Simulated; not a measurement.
# Br15SeCa8, a composed functional: a self-consistent calculation at fixed positions

Program: an electronic-structure code (development build), plane waves with its own PAW datasets. The cell is a crystal's, with a point defect. It was generated, and needn't be a real material.

## Input

Lengths are in Å, energies in eV and positions fractional. Keys for the starting density, mixing and convergence are left out.

```yaml
crystal:
  lattice:
    - [6.595716, 6.877777, -4.345838]
    - [0.005977, 6.877704, 4.354786]
    - [6.589697, -6.869166, 4.350337]
  atoms:
    - { symbol: Br, position: [0.45218, 0.66922, 0.813126] }
    - { symbol: Br, position: [0.219167, 0.165798, 0.060543] }
    - { symbol: Br, position: [0.962108, 0.671462, 0.316014] }
    - { symbol: Br, position: [0.723585, 0.152621, 0.551485] }
    - { symbol: Br, position: [0.291213, 0.830432, 0.441867] }
    - { symbol: Br, position: [0.032015, 0.338217, 0.692154] }
    - { symbol: Br, position: [0.780379, 0.826183, 0.945746] }
    - { symbol: Br, position: [0.525443, 0.349524, 0.202425] }
    - { symbol: Br, position: [0.312775, 0.323289, 0.465961] }
    - { symbol: Br, position: [0.056673, 0.844525, 0.727052] }
    - { symbol: Br, position: [0.812026, 0.358481, 0.973676] }
    - { symbol: Br, position: [0.556992, 0.84215, 0.217667] }
    - { symbol: Br, position: [0.436858, 0.162915, 0.765304] }
    - { symbol: Br, position: [0.186538, 0.665578, 0.036004] }
    - { symbol: Se, position: [0.94146, 0.165424, 0.279505] }
    - { symbol: Br, position: [0.684663, 0.649921, 0.525098] }
    - { symbol: Ca, position: [0.004703, 0.991205, 0.998691] }
    - { symbol: Ca, position: [0.494708, 0.011745, 0.501743] }
    - { symbol: Ca, position: [0.256578, 0.493847, 0.741663] }
    - { symbol: Ca, position: [0.752415, 0.522861, 0.25045] }
    - { symbol: Ca, position: [0.252241, 0.507232, 0.243747] }
    - { symbol: Ca, position: [0.993717, 0.987696, 0.508605] }
    - { symbol: Ca, position: [0.758699, 0.488012, 0.739818] }
    - { symbol: Ca, position: [0.486971, 0.021788, 0.006366] }
kpoints:
  mp_grid: { grid: [2, 3, 2], shift: [0.0, 0.5, 0.5] }
magnetization:
  spin_polarized: false
scf:
  occupations: { method: fermi_dirac }
  lower_state_search: "off"
hamiltonian:
  pseudopotentials: { kind: paw }
  xc:
    exchange: { pbe: { weight: 1.0, kappa: 1.262, mu: 0.1007 } }
    correlation: pbesol
total_charge: 1
basis:
  ecutwfc: 420
```

## Result

- Free energy: -60625.8030 eV per cell, -2526.0751 eV per atom (its zero depends on the PAW datasets)
- Energy extrapolated to zero smearing: -60625.5959 eV per cell
- Valence electrons: 200
- k-points at the start of the run: 6
- Spin: not polarised

Electrons near each atom are the smooth valence density's integral over a sphere (radii in Å: Br 1.40, Se 1.40, Ca 1.40). The spheres may overlap, only waves up to 11 Å⁻¹ are summed, and the values aren't ionic charges.

| Atom | Electrons |
|---|---|
| Br 1 | 6.07 |
| Br 2 | 6.11 |
| Br 3 | 6.11 |
| Br 4 | 6.11 |
| Br 5 | 6.08 |
| Br 6 | 6.09 |
| Br 7 | 6.05 |
| Br 8 | 6.09 |
| Br 9 | 6.12 |
| Br 10 | 6.12 |
| Br 11 | 6.08 |
| Br 12 | 6.10 |
| Br 13 | 6.13 |
| Br 14 | 6.11 |
| Se 15 | 14.71 |
| Br 16 | 6.09 |
| Ca 17 | 8.40 |
| Ca 18 | 8.46 |
| Ca 19 | 8.42 |
| Ca 20 | 8.44 |
| Ca 21 | 8.42 |
| Ca 22 | 8.43 |
| Ca 23 | 8.39 |
| Ca 24 | 8.38 |

Long-wave Fourier components of the smooth valence density, as its integral over the cell times exp(-iG·r), in electrons:

| h k l | d, Å | Re | Im |
|---|---|---|---|
| 1 0 0 | 9.816 | 8.16 | 1.51 |
| 0 0 1 | 9.815 | -3.16 | -9.58 |
| 0 1 0 | 7.357 | 3.90 | -6.77 |
| 1 0 -1 | 7.351 | -3.98 | 3.79 |
| 1 1 0 | 6.915 | 5.41 | -4.74 |
| 0 1 -1 | 6.906 | 3.64 | 6.31 |
| 1 1 -1 | 6.876 | 3.54 | 5.00 |
| 1 0 1 | 6.593 | 4.57 | -8.85 |
| 0 1 1 | 5.217 | -6.33 | -1.13 |
| 1 -1 0 | 5.213 | 2.73 | 4.48 |
| 1 1 1 | 4.913 | -6.67 | -5.07 |
| 2 0 0 | 4.908 | 6.63 | 12.3 |
| 0 0 2 | 4.908 | -7.80 | -0.25 |
| 1 -1 1 | 4.907 | 8.27 | -4.85 |

This state isn't known to be the ground state.
